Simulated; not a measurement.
# Se6Y4N2, BLYP: a self-consistent calculation at fixed positions

Program: an electronic-structure code (development build), plane waves with its own PAW datasets. The cell is a known structure type with other elements put in, at an estimated volume. It was generated, and needn't be a real material.

## Input

Lengths are in Å, energies in eV and positions fractional. Keys for the starting density, mixing and convergence are left out.

```yaml
crystal:
  lattice:
    - [0.0, 3.855089, 0.0]
    - [7.622142, -1.927545, 0.0]
    - [-2.792831, 1.927545, -8.939085]
  atoms:
    - { symbol: Se, position: [0.7705, 0.657, 0.116] }
    - { symbol: Se, position: [0.2295, 0.343, 0.884] }
    - { symbol: Se, position: [0.9491, 0.6334, 0.7352] }
    - { symbol: Se, position: [0.0509, 0.3666, 0.2648] }
    - { symbol: Se, position: [0.6613, 0.8094, 0.4868] }
    - { symbol: Se, position: [0.3387, 0.1906, 0.5132] }
    - { symbol: "Y", position: [0.13593, 0.97989, 0.70803] }
    - { symbol: "Y", position: [0.86407, 0.02011, 0.29197] }
    - { symbol: "N", position: [0.579, 0.9941, 0.8361] }
    - { symbol: "N", position: [0.421, 0.0059, 0.1639] }
    - { symbol: "Y", position: [0.41182, 0.77386, 0.95022] }
    - { symbol: "Y", position: [0.58818, 0.22614, 0.04978] }
kpoints:
  mp_grid: { grid: [5, 3, 2], shift: [0.0, 0.0, 0.0] }
magnetization:
  spin_polarized: false
scf:
  occupations: { method: fermi_dirac, width: 0.0218 }
  lower_state_search: "off"
hamiltonian:
  pseudopotentials: { kind: paw }
  xc: blyp
basis:
  ecutwfc: 420
```

## Result

- Free energy: -49107.7825 eV per cell, -4092.3152 eV per atom (its zero depends on the PAW datasets)
- Energy extrapolated to zero smearing: -49107.7712 eV per cell
- Valence electrons: 150
- k-points at the start of the run: 16
- Spin: not polarised

Electrons near each atom are the smooth valence density's integral over a sphere (radii in Å: Se 1.40, Y 1.40, N 1.02). The spheres may overlap, only waves up to 11 Å⁻¹ are summed, and the values aren't ionic charges.

| Atom | Electrons |
|---|---|
| Se 1 | 15.03 |
| Se 2 | 15.03 |
| Se 3 | 15.02 |
| Se 4 | 15.02 |
| Se 5 | 14.93 |
| Se 6 | 14.93 |
| Y 7 | 9.14 |
| Y 8 | 9.14 |
| N 9 | 4.87 |
| N 10 | 4.87 |
| Y 11 | 9.17 |
| Y 12 | 9.17 |

Long-wave Fourier components of the smooth valence density, as its integral over the cell times exp(-iG·r), in electrons:

| h k l | d, Å | Re | Im |
|---|---|---|---|
| 0 0 1 | 8.939 | 8.13 | 0.00 |
| 0 1 0 | 7.275 | 5.44 | 0.00 |
| 0 1 -1 | 6.706 | -6.84 | 0.00 |
| 0 1 1 | 4.964 | -26.9 | 0.00 |
| 0 0 2 | 4.470 | -1.92 | 0.00 |
| 0 1 -2 | 4.445 | -3.36 | 0.00 |
| 0 2 -1 | 3.787 | -6.04 | 0.00 |
| 1 0 0 | 3.705 | 3.84 | 0.00 |
| 1 -1 1 | 3.705 | 3.84 | 0.00 |
| 0 2 0 | 3.638 | -21.9 | 0.00 |
| 1 0 1 | 3.594 | 14.9 | 0.00 |
| 1 -1 0 | 3.594 | 14.9 | 0.00 |
| 0 1 2 | 3.385 | 22.5 | 0.00 |
| 0 2 -2 | 3.353 | -8.95 | 0.00 |

This state isn't known to be the ground state.
